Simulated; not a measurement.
# Zr2Au2Sb2, r2SCAN: a self-consistent calculation at fixed positions

Program: an electronic-structure code (development build), plane waves with its own PAW datasets. The cell is a known structure type with other elements put in, at an estimated volume. It was generated, and needn't be a real material.

## Input

Lengths are in Å, energies in eV and positions fractional. Keys for the starting density, mixing and convergence are left out.

```yaml
crystal:
  lattice:
    - [3.736541, 0.0, 0.0]
    - [0.0, 3.736541, 0.0]
    - [0.0, 0.0, 8.390144]
  atoms:
    - { symbol: Zr, position: [0.0, 0.5, 0.244] }
    - { symbol: Zr, position: [0.5, 0.0, 0.756] }
    - { symbol: Au, position: [0.0, 0.5, 0.623] }
    - { symbol: Au, position: [0.5, 0.0, 0.377] }
    - { symbol: Sb, position: [0.0, 0.0, 0.0] }
    - { symbol: Sb, position: [0.5, 0.5, 0.0] }
kpoints:
  mp_grid: { grid: [5, 5, 2], shift: [0.0, 0.0, 0.0] }
magnetization:
  spin_polarized: false
scf:
  occupations: { method: gaussian, width: 0.223 }
  lower_state_search: "off"
hamiltonian:
  pseudopotentials: { kind: paw }
  xc: r2scan
basis:
  ecutwfc: 500
```

## Result

- Free energy: -47714.8967 eV per cell, -7952.4828 eV per atom (its zero depends on the PAW datasets)
- Energy extrapolated to zero smearing: -47714.8774 eV per cell
- Valence electrons: 92
- k-points at the start of the run: 12
- Spin: not polarised

Electrons near each atom are the smooth valence density's integral over a sphere (radii in Å: Zr 1.40, Au 1.40, Sb 1.40). The spheres may overlap, only waves up to 11 Å⁻¹ are summed, and the values aren't ionic charges.

| Atom | Electrons |
|---|---|
| Zr 1 | 10.23 |
| Zr 2 | 10.23 |
| Au 3 | 17.92 |
| Au 4 | 17.92 |
| Sb 5 | 13.85 |
| Sb 6 | 13.85 |

Long-wave Fourier components of the smooth valence density, as its integral over the cell times exp(-iG·r), in electrons:

| h k l | d, Å | Re | Im |
|---|---|---|---|
| 0 0 1 | 8.390 | 2.99 | 0.00 |
| 0 0 2 | 4.195 | 6.78 | 0.00 |
| 0 1 1 | 3.413 | 0.00 | -4.62 |
| 0 1 -1 | 3.413 | 0.00 | 4.62 |
| 1 0 1 | 3.413 | 0.00 | 4.62 |
| 1 0 -1 | 3.413 | 0.00 | -4.62 |
| 0 0 3 | 2.797 | 30.2 | 0.00 |
| 0 1 2 | 2.790 | 0.00 | 22.9 |
| 0 1 -2 | 2.790 | 0.00 | -22.9 |
| 1 0 2 | 2.790 | 0.00 | -22.9 |
| 1 0 -2 | 2.790 | 0.00 | 22.9 |
| 1 1 0 | 2.642 | -14.6 | 0.00 |
| 1 -1 0 | 2.642 | -14.6 | 0.00 |
| 1 1 1 | 2.520 | 28.8 | 0.00 |

This state isn't known to be the ground state.
